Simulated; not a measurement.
# Pr4As4Se4, r2SCAN: a self-consistent calculation at fixed positions

Program: an electronic-structure code (development build), plane waves with its own PAW datasets. The cell is a known structure type with other elements put in, at an estimated volume. It was generated, and needn't be a real material.

## Input

Lengths are in Å, energies in eV and positions fractional. Keys for the starting density, mixing and convergence are left out.

```yaml
crystal:
  lattice:
    - [7.413535, 0.0, 0.0]
    - [0.0, 3.952351, 0.0]
    - [0.0, 0.0, 9.724509]
  atoms:
    - { symbol: Pr, position: [0.22492, 0.25, 0.34263] }
    - { symbol: Pr, position: [0.27508, 0.75, 0.84263] }
    - { symbol: Pr, position: [0.72492, 0.25, 0.15737] }
    - { symbol: Pr, position: [0.77508, 0.75, 0.65737] }
    - { symbol: As, position: [0.09161, 0.25, 0.03882] }
    - { symbol: As, position: [0.40839, 0.75, 0.53882] }
    - { symbol: As, position: [0.59161, 0.25, 0.46118] }
    - { symbol: As, position: [0.90839, 0.75, 0.96118] }
    - { symbol: Se, position: [0.0901, 0.25, 0.6496] }
    - { symbol: Se, position: [0.4099, 0.75, 0.1496] }
    - { symbol: Se, position: [0.5901, 0.25, 0.8504] }
    - { symbol: Se, position: [0.9099, 0.75, 0.3504] }
kpoints:
  mp_grid: { grid: [3, 5, 2], shift: [0.5, 0.5, 0.0] }
magnetization:
  spin_polarized: false
scf:
  occupations: { method: fermi_dirac, width: 0.0818 }
  lower_state_search: standard
hamiltonian:
  pseudopotentials: { kind: paw }
  xc: r2scan
basis:
  ecutwfc: 500
```

## Result

- Free energy: -69179.4270 eV per cell, -5764.9522 eV per atom (its zero depends on the PAW datasets)
- Energy extrapolated to zero smearing: -69178.9181 eV per cell
- Valence electrons: 176
- k-points at the start of the run: 16 (the crystal's symmetry wasn't imposed)
- Spin: not polarised

Electrons near each atom are the smooth valence density's integral over a sphere (radii in Å: Pr 1.40, As 1.40, Se 1.40). The spheres may overlap, only waves up to 11 Å⁻¹ are summed, and the values aren't ionic charges.

| Atom | Electrons |
|---|---|
| Pr 1 | 10.38 |
| Pr 2 | 10.38 |
| Pr 3 | 10.38 |
| Pr 4 | 10.38 |
| As 5 | 14.18 |
| As 6 | 14.18 |
| As 7 | 14.18 |
| As 8 | 14.18 |
| Se 9 | 15.11 |
| Se 10 | 15.11 |
| Se 11 | 15.11 |
| Se 12 | 15.11 |

Long-wave Fourier components of the smooth valence density, as the integral over the cell of the density times exp(-iG·r), in electrons:

| h k l | d, Å | Re | Im |
|---|---|---|---|
| 1 0 1 | 5.896 | 11.3 | 0.00 |
| 1 0 -1 | 5.896 | 11.3 | 0.00 |
| 0 0 2 | 4.862 | 13.7 | 0.00 |
| 1 0 2 | 4.066 | -9.83 | 0.00 |
| 1 0 -2 | 4.066 | 9.83 | 0.00 |
| 2 0 0 | 3.707 | 12.2 | 0.00 |
| 0 1 1 | 3.662 | 4.92 | 0.00 |
| 0 1 -1 | 3.662 | -4.92 | 0.00 |
| 2 0 1 | 3.464 | 18.4 | 0.00 |
| 2 0 -1 | 3.464 | -18.4 | 0.00 |
| 1 1 1 | 3.283 | 5.58 | 0.00 |
| 1 1 -1 | 3.283 | 5.58 | 0.00 |
| 1 -1 1 | 3.283 | -5.58 | 0.00 |
| 1 -1 -1 | 3.283 | -5.58 | 0.00 |

This state isn't known to be the ground state. Spin polarisation was switched off, and a magnetic state may lie much lower.
